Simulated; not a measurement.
# La2Se4V2O2, r2SCAN: a self-consistent calculation at fixed positions

Program: an electronic-structure code (development build), plane waves with its own PAW datasets. The cell is strained, with displaced atoms. It was generated, and needn't be a real material.

## Input

Lengths are in Å, energies in eV and positions fractional. Keys for the starting density, mixing and convergence are left out.

```yaml
crystal:
  lattice:
    - [-0.042168, 3.74127, -0.022869]
    - [5.92525, -1.934185, 0.189309]
    - [-0.227789, 0.049344, -8.455674]
  atoms:
    - { symbol: La, position: [0.223293, 0.472181, 0.790116] }
    - { symbol: La, position: [0.784986, 0.532713, 0.217524] }
    - { symbol: Se, position: [0.956424, 0.894339, 0.813277] }
    - { symbol: Se, position: [0.025649, 0.077803, 0.203845] }
    - { symbol: Se, position: [0.65998, 0.274997, 0.538015] }
    - { symbol: Se, position: [0.374423, 0.716948, 0.480234] }
    - { symbol: V, position: [0.483704, 0.994714, 0.998417] }
    - { symbol: V, position: [0.991414, 0.009993, 0.516313] }
    - { symbol: O, position: [0.620938, 0.343191, 0.947256] }
    - { symbol: O, position: [0.300937, 0.680918, 0.040865] }
kpoints:
  mp_grid: { grid: [5, 3, 2], shift: [0.0, 0.0, 0.0] }
magnetization:
  spin_polarized: false
scf:
  occupations: { method: fermi_dirac }
  lower_state_search: "off"
hamiltonian:
  pseudopotentials: { kind: paw }
  xc: r2scan
basis:
  ecutwfc: 500
```

## Result

- Free energy: -41427.2396 eV per cell, -4142.7240 eV per atom (its zero depends on the PAW datasets)
- Energy extrapolated to zero smearing: -41427.0550 eV per cell
- Valence electrons: 124
- k-points at the start of the run: 16
- Spin: not polarised

Electrons near each atom are the smooth valence density's integral over a sphere (radii in Å: La 1.40, Se 1.40, V 1.40, O 0.95). The spheres may overlap, only waves up to 11 Å⁻¹ are summed, and the values aren't ionic charges.

| Atom | Electrons |
|---|---|
| La 1 | 8.26 |
| La 2 | 8.17 |
| Se 3 | 15.27 |
| Se 4 | 15.19 |
| Se 5 | 15.32 |
| Se 6 | 15.25 |
| V 7 | 12.41 |
| V 8 | 12.19 |
| O 9 | 5.69 |
| O 10 | 5.73 |

Long-wave Fourier components of the smooth valence density, as its integral over the cell times exp(-iG·r), in electrons:

| h k l | d, Å | Re | Im |
|---|---|---|---|
| 0 0 1 | 8.445 | -4.13 | 2.87 |
| 0 1 0 | 5.896 | 20.0 | 2.28 |
| 0 1 -1 | 4.969 | 7.92 | 3.79 |
| 0 1 1 | 4.710 | 0.67 | 1.69 |
| 0 0 2 | 4.222 | 21.6 | -1.25 |
| 1 -1 0 | 3.588 | 2.41 | 0.38 |
| 1 0 0 | 3.543 | 5.43 | 1.14 |
| 0 1 -2 | 3.529 | 14.9 | 2.26 |
| 0 1 2 | 3.344 | -8.18 | -0.95 |
| 1 -1 1 | 3.336 | 4.20 | -5.98 |
| 1 0 -1 | 3.275 | 1.32 | -2.26 |
| 1 -1 -1 | 3.269 | -3.55 | -5.18 |
| 1 0 1 | 3.260 | -1.64 | -4.80 |
| 0 2 0 | 2.948 | 7.32 | 0.53 |

This state isn't known to be the ground state.
